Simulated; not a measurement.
# Ga3Mg3Ce3, PBE +U: a self-consistent calculation at fixed positions

Program: an electronic-structure code (development build), plane waves with its own PAW datasets. The cell is strained, with displaced atoms. It was generated, and needn't be a real material.

## Input

Lengths are in Å, energies in eV and positions fractional. Keys for the starting density, mixing and convergence are left out.

```yaml
crystal:
  lattice:
    - [3.722663, 6.526966, -0.088385]
    - [-3.805746, 6.574934, -0.025227]
    - [-0.038161, -0.039633, 4.761693]
  atoms:
    - { symbol: Ga, position: [0.004405, 0.993843, 0.009921] }
    - { symbol: Ga, position: [0.327319, 0.362578, 0.513399] }
    - { symbol: Ga, position: [0.652509, 0.663293, 0.537689] }
    - { symbol: Mg, position: [0.75924, 0.248839, 0.510573] }
    - { symbol: Mg, position: [0.225362, 0.015385, 0.487655] }
    - { symbol: Mg, position: [0.981256, 0.773568, 0.46065] }
    - { symbol: Ce, position: [0.418034, 0.586775, 0.023842] }
    - { symbol: Ce, position: [0.561389, 0.013151, 0.956518] }
    - { symbol: Ce, position: [0.008435, 0.393968, 0.994389] }
kpoints:
  mp_grid: { grid: [3, 3, 4], shift: [0.0, 0.5, 0.0] }
magnetization:
  spin_polarized: true
scf:
  occupations: { method: fermi_dirac }
hamiltonian:
  pseudopotentials: { kind: paw }
  xc: pbe
  hubbard:
    projectors: all-electron-ortho-atomic
    sites: [{ species: Ce, l: f, u_eff: 4.61 }]
basis:
  ecutwfc: 420
```

## Result

- Free energy: -36848.8929 eV per cell, -4094.3214 eV per atom (its zero depends on the PAW datasets)
- Energy extrapolated to zero smearing: -36848.8253 eV per cell
- Valence electrons: 105
- k-points at the start of the run: 19
- Spin: collinear
- Total spin moment of the cell: about 3.2 μB

Electrons near each atom are the smooth valence density's integral over a sphere (radii in Å: Ga 1.40, Mg 1.40, Ce 1.40). The spheres may overlap, only waves up to 11 Å⁻¹ are summed, and the values aren't ionic charges. The spin moments are the program's own, from other spheres that don't overlap.

| Atom | Electrons | Spin moment, μB |
|---|---|---|
| Ga 1 | 12.02 | -0.01 |
| Ga 2 | 11.99 | -0.01 |
| Ga 3 | 11.98 | -0.01 |
| Mg 4 | 8.93 | 0.00 |
| Mg 5 | 8.92 | 0.00 |
| Mg 6 | 8.88 | 0.00 |
| Ce 7 | 9.32 | 1.00 |
| Ce 8 | 9.27 | 1.01 |
| Ce 9 | 9.28 | 1.01 |

Long-wave Fourier components of the smooth valence density, as its integral over the cell times exp(-iG·r), in electrons:

| h k l | d, Å | Re | Im |
|---|---|---|---|
| 0 1 0 | 6.563 | 2.21 | -1.13 |
| 1 1 0 | 6.550 | 5.79 | -1.63 |
| 1 0 0 | 6.490 | 2.78 | -1.58 |
| 0 0 1 | 4.761 | -12.6 | 1.94 |
| 1 1 -1 | 3.883 | 3.07 | 3.51 |
| 1 0 -1 | 3.881 | 10.0 | 3.45 |
| 0 1 1 | 3.864 | 10.6 | -1.44 |
| 0 1 -1 | 3.843 | 7.04 | 0.50 |
| 1 1 1 | 3.820 | 7.27 | -4.93 |
| 1 2 0 | 3.798 | 12.9 | -2.87 |
| 1 0 1 | 3.798 | 3.54 | -6.46 |
| 1 -1 0 | 3.764 | 19.0 | -0.78 |
| 2 1 0 | 3.756 | 16.2 | 3.61 |
| 0 2 0 | 3.282 | 5.13 | 1.91 |

This state isn't known to be the ground state. An open f shell has many self-consistent states, and a run often ends in a higher one.
